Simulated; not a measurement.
# Ti2Ge2Dy2, a composed functional +U: a self-consistent calculation at fixed positions

Program: an electronic-structure code (development build), plane waves with its own PAW datasets. The cell is disordered. It was generated, and needn't be a real material.

## Input

Lengths are in Å, energies in eV and positions fractional. Keys for the starting density, mixing and convergence are left out.

```yaml
crystal:
  lattice:
    - [5.665638, -0.428007, 0.740382]
    - [-0.962752, 4.832756, 0.373895]
    - [0.170673, -0.893147, 4.933874]
  atoms:
    - { symbol: Ti, position: [0.975016, 0.117966, 0.806776] }
    - { symbol: Ti, position: [0.186788, 0.693551, 0.923054] }
    - { symbol: Ge, position: [0.199515, 0.456853, 0.423714] }
    - { symbol: Ge, position: [0.264014, 0.950233, 0.394965] }
    - { symbol: Dy, position: [0.727002, 0.835863, 0.32781] }
    - { symbol: Dy, position: [0.495927, 0.289695, 0.960499] }
kpoints:
  mp_grid: { grid: [4, 4, 4], shift: [0.5, 0.5, 0.5] }
magnetization:
  spin_polarized: false
scf:
  occupations: { method: fermi_dirac }
hamiltonian:
  pseudopotentials: { kind: paw }
  xc: { exchange: { rpbe: 0.73, slater: 0.27 }, correlation: pbe }
  hubbard:
    projectors: atomic
    sites:
      - { species: Dy, l: f, u_eff: 6.48 }
      - { species: Ti, l: d, u_eff: 3.29 }
basis:
  ecutwfc: 420
```

## Result

- Free energy: -34553.5963 eV per cell, -5758.9327 eV per atom (its zero depends on the PAW datasets)
- Energy extrapolated to zero smearing: -34553.5221 eV per cell
- Valence electrons: 92
- k-points at the start of the run: 32
- Spin: not polarised

Electrons near each atom are the smooth valence density's integral over a sphere (radii in Å: Ti 1.40, Ge 1.40, Dy 1.40). The spheres may overlap, only waves up to 11 Å⁻¹ are summed, and the values aren't ionic charges.

| Atom | Electrons |
|---|---|
| Ti 1 | 10.88 |
| Ti 2 | 10.85 |
| Ge 3 | 13.19 |
| Ge 4 | 13.32 |
| Dy 5 | 18.04 |
| Dy 6 | 18.11 |

Eigenvalues of the Hubbard occupation matrices (for one spin):

- Ti 1 3d: 0.14 0.19 0.35 0.52 0.65
- Ti 2 3d: 0.15 0.17 0.36 0.57 0.64
- Dy 5 4f: 0.00 0.00 0.98 0.99 0.99 0.99 0.99
- Dy 6 4f: 0.00 0.00 0.98 0.98 0.98 0.99 0.99

Long-wave Fourier components of the smooth valence density, as its integral over the cell times exp(-iG·r), in electrons:

| h k l | d, Å | Re | Im |
|---|---|---|---|
| 1 0 0 | 5.474 | -2.84 | -15.4 |
| 0 0 1 | 4.930 | 0.18 | -9.74 |
| 0 1 0 | 4.767 | 7.98 | 1.20 |
| 1 -1 0 | 4.124 | 7.73 | 2.42 |
| 1 0 1 | 3.978 | -5.80 | 11.0 |
| 0 1 -1 | 3.544 | -22.5 | -9.68 |
| 1 -1 1 | 3.469 | 1.20 | -21.9 |
| 1 0 -1 | 3.413 | -12.7 | -2.26 |
| 0 1 1 | 3.321 | 9.87 | -18.0 |
| 1 1 0 | 3.228 | -0.92 | 17.7 |
| 1 -1 -1 | 2.926 | -6.43 | -11.0 |
| 1 1 1 | 2.760 | 17.6 | 31.3 |
| 2 0 0 | 2.737 | -14.2 | -9.42 |
| 2 -1 0 | 2.670 | -11.0 | 37.9 |

This state isn't known to be the ground state.
